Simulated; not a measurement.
# Co5Dy, PBE +U: a self-consistent calculation at fixed positions

Program: an electronic-structure code (development build), plane waves with its own PAW datasets. The cell matches entry 2311044 of the Crystallography Open Database, at 0.978 times its volume per atom.

## Input

Lengths are in Å, energies in eV and positions fractional. Keys for the starting density, mixing and convergence are left out.

```yaml
crystal:
  lattice:
    - [4.88954841, 0.0, 0.0]
    - [-2.4447742, 4.234472, 0.0]
    - [0.0, 0.0, 3.95848945]
  atoms:
    - { symbol: Co, position: [0.3333, 0.6667, 0.0] }
    - { symbol: Co, position: [0.6666, 0.3333, 0.0] }
    - { symbol: Co, position: [0.5, 0.0, 0.5] }
    - { symbol: Co, position: [0.5, 0.5, 0.5] }
    - { symbol: Co, position: [0.0, 0.5, 0.5] }
    - { symbol: Dy, position: [0.0, 0.0, 0.0] }
kpoints:
  mp_grid: { grid: [4, 4, 5], shift: [0.0, 0.0, 0.5] }
magnetization:
  spin_polarized: true
scf:
  occupations: { method: fermi_dirac }
hamiltonian:
  pseudopotentials: { kind: paw }
  xc: pbe
  hubbard:
    projectors: all-electron-ortho-atomic
    sites:
      - { species: Co, l: d, u_eff: 5.15 }
      - { species: Dy, l: f, u_eff: 5.23 }
basis:
  ecutwfc: 420
```

## Result

- Free energy: -36222.3603 eV per cell, -6037.0601 eV per atom (its zero depends on the PAW datasets)
- Energy extrapolated to zero smearing: -36222.3221 eV per cell
- Valence electrons: 105
- k-points at the start of the run: 42 (the crystal's symmetry wasn't imposed)
- Spin: collinear
- Total spin moment of the cell: about -3.3 μB

Electrons near each atom are the smooth valence density's integral over a sphere (radii in Å: Co 1.39, Dy 1.40). The spheres may overlap, only waves up to 11 Å⁻¹ are summed, and the values aren't ionic charges. The spin moments are the program's own, from other spheres that don't overlap.

| Atom | Electrons | Spin moment, μB |
|---|---|---|
| Co 1 | 16.94 | -1.80 |
| Co 2 | 16.94 | -1.80 |
| Co 3 | 16.94 | -1.81 |
| Co 4 | 16.94 | -1.80 |
| Co 5 | 16.95 | -1.84 |
| Dy 6 | 17.88 | 5.29 |

Long-wave Fourier components of the smooth valence density, as its integral over the cell times exp(-iG·r), in electrons:

| h k l | d, Å | Re | Im |
|---|---|---|---|
| 1 0 0 | 4.234 | -13.6 | 0.00 |
| 1 -1 0 | 4.234 | -13.6 | 0.00 |
| 0 1 0 | 4.234 | -13.6 | 0.00 |
| 0 0 1 | 3.958 | 0.72 | 0.00 |
| 1 0 1 | 2.892 | 12.1 | 0.00 |
| 1 0 -1 | 2.892 | 12.2 | 0.00 |
| 1 -1 1 | 2.892 | 12.1 | 0.00 |
| 1 -1 -1 | 2.892 | 12.2 | 0.00 |
| 0 1 1 | 2.892 | 12.2 | 0.00 |
| 0 1 -1 | 2.892 | 12.2 | 0.00 |
| 2 -1 0 | 2.445 | 21.7 | 0.01 |
| 1 1 0 | 2.445 | 21.7 | 0.01 |
| 1 -2 0 | 2.445 | 21.7 | 0.01 |
| 2 0 0 | 2.117 | 29.2 | -0.01 |

This state isn't known to be the ground state. An open f shell has many self-consistent states, and a run often ends in a higher one.
